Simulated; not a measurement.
# WF3Pb, a composed functional: a self-consistent calculation at fixed positions

Program: an electronic-structure code (development build), plane waves with its own PAW datasets. The cell is a known structure type with other elements put in, at an estimated volume. It was generated, and needn't be a real material.

## Input

Lengths are in Å, energies in eV and positions fractional. Keys for the starting density, mixing and convergence are left out.

```yaml
crystal:
  lattice:
    - [4.337512, 0.0, 0.0]
    - [0.0, 4.337512, 0.0]
    - [0.0, 0.0, 4.337512]
  atoms:
    - { symbol: W, position: [0.5, 0.5, 0.5], spin: 1.0 }
    - { symbol: F, position: [0.5, 0.0, 0.0] }
    - { symbol: F, position: [0.0, 0.5, 0.0] }
    - { symbol: F, position: [0.0, 0.0, 0.5] }
    - { symbol: Pb, position: [0.0, 0.0, 0.0] }
kpoints:
  mp_grid: { grid: [3, 3, 3], shift: [0, 0, 0] }
magnetization:
  spin_polarized: true
scf:
  occupations: { method: fermi_dirac }
hamiltonian:
  pseudopotentials: { kind: paw }
  xc:
    exchange: pbe
    correlation: pbe
    exx: { coeff: 0.294, omega: 0.125 }
basis:
  ecutwfc: 420
```

## Result

The hybrid ran on the mesh above. Its free energy and density were then corrected to a 4×4×4 mesh, by adding the change that a PBE run showed between the two meshes.

- Free energy: -24713.0598 eV per cell, -4942.6120 eV per atom (its zero depends on the PAW datasets)
- Valence electrons: 49
- k-points at the start of the run: 4
- Spin: collinear
- Total spin moment of the cell: about 5.3 μB

Electrons near each atom are the smooth valence density's integral over a sphere (radii in Å: W 1.40, F 0.96, Pb 1.40). The spheres may overlap, only waves up to 11 Å⁻¹ are summed, and the values aren't ionic charges. The spin moments are the program's own, from other spheres that don't overlap.

| Atom | Electrons | Spin moment, μB |
|---|---|---|
| W 1 | 12.02 | 3.92 |
| F 2 | 6.78 | 0.02 |
| F 3 | 6.78 | 0.02 |
| F 4 | 6.78 | 0.02 |
| Pb 5 | 12.22 | -0.03 |

Long-wave Fourier components of the smooth valence density, as its integral over the cell times exp(-iG·r), in electrons:

| h k l | d, Å | Re | Im |
|---|---|---|---|
| 0 0 1 | 4.338 | 6.22 | 0.00 |
| 0 1 0 | 4.338 | 6.22 | 0.00 |
| 1 0 0 | 4.338 | 6.22 | 0.00 |
| 0 1 1 | 3.067 | 9.72 | 0.00 |
| 0 1 -1 | 3.067 | 9.72 | 0.00 |
| 1 0 1 | 3.067 | 9.72 | 0.00 |
| 1 0 -1 | 3.067 | 9.72 | 0.00 |
| 1 1 0 | 3.067 | 9.72 | 0.00 |
| 1 -1 0 | 3.067 | 9.72 | 0.00 |
| 1 1 1 | 2.504 | -14.7 | 0.00 |
| 1 1 -1 | 2.504 | -14.7 | 0.00 |
| 1 -1 1 | 2.504 | -14.7 | 0.00 |
| 1 -1 -1 | 2.504 | -14.7 | 0.00 |
| 0 0 2 | 2.169 | 22.9 | 0.00 |

This state isn't known to be the ground state.
